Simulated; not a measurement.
# Os6Zr2, a composed functional: a self-consistent calculation at fixed positions

Program: an electronic-structure code (development build), plane waves with its own PAW datasets. The cell is a known structure type with other elements put in, at an estimated volume. It was generated, and needn't be a real material.

## Input

Lengths are in Å, energies in eV and positions fractional. Keys for the starting density, mixing and convergence are left out.

```yaml
crystal:
  lattice:
    - [0.0, 4.010811, 0.0]
    - [4.010811, 0.0, 0.0]
    - [2.005405, 2.005405, -8.651298]
  atoms:
    - { symbol: Os, position: [0.5, 0.0, 0.0] }
    - { symbol: Os, position: [0.0, 0.5, 0.0] }
    - { symbol: Os, position: [0.75, 0.25, 0.5] }
    - { symbol: Os, position: [0.25, 0.75, 0.5] }
    - { symbol: Os, position: [0.3751, 0.3751, 0.2498] }
    - { symbol: Os, position: [0.6249, 0.6249, 0.7502] }
    - { symbol: Zr, position: [0.1191, 0.1191, 0.7618] }
    - { symbol: Zr, position: [0.8809, 0.8809, 0.2382] }
kpoints:
  mp_grid: { grid: [3, 3, 1], shift: [0, 0, 0] }
magnetization:
  spin_polarized: false
scf:
  occupations: { method: fermi_dirac }
hamiltonian:
  pseudopotentials: { kind: paw }
  xc:
    exchange: hjs_pbesol
    correlation: pbesol
    exx: { coeff: 0.196, omega: 0.164 }
basis:
  ecutwfc: 420
```

## Result

The hybrid ran on the mesh above. Its free energy and density were then corrected to a 5×5×2 mesh, by adding the change that a PBEsol run showed between the two meshes.

- Free energy: -75956.9432 eV per cell, -9494.6179 eV per atom (its zero depends on the PAW datasets)
- Valence electrons: 120
- k-points at the start of the run: 4
- Spin: not polarised

Electrons near each atom are the smooth valence density's integral over a sphere (radii in Å: Os 1.40, Zr 1.40). The spheres may overlap, only waves up to 11 Å⁻¹ are summed, and the values aren't ionic charges.

| Atom | Electrons |
|---|---|
| Os 1 | 14.78 |
| Os 2 | 14.78 |
| Os 3 | 14.66 |
| Os 4 | 14.66 |
| Os 5 | 14.74 |
| Os 6 | 14.74 |
| Zr 7 | 10.15 |
| Zr 8 | 10.15 |

Long-wave Fourier components of the smooth valence density, as its integral over the cell times exp(-iG·r), in electrons:

| h k l | d, Å | Re | Im |
|---|---|---|---|
| 0 0 1 | 8.651 | 1.69 | 0.00 |
| 0 0 2 | 4.326 | 7.63 | 0.00 |
| 0 1 0 | 3.907 | -4.77 | 0.00 |
| 0 1 1 | 3.907 | -4.77 | 0.00 |
| 1 0 0 | 3.907 | -4.77 | 0.00 |
| 1 0 1 | 3.907 | -4.77 | 0.00 |
| 0 1 2 | 3.293 | 5.85 | 0.00 |
| 0 1 -1 | 3.293 | 5.85 | 0.00 |
| 1 0 2 | 3.293 | 5.85 | 0.00 |
| 1 0 -1 | 3.293 | 5.85 | 0.00 |
| 0 0 3 | 2.884 | -2.63 | 0.00 |
| 1 1 1 | 2.836 | -6.07 | 0.00 |
| 1 -1 0 | 2.836 | -6.07 | 0.00 |
| 1 1 0 | 2.695 | 0.78 | 0.00 |

This state isn't known to be the ground state.
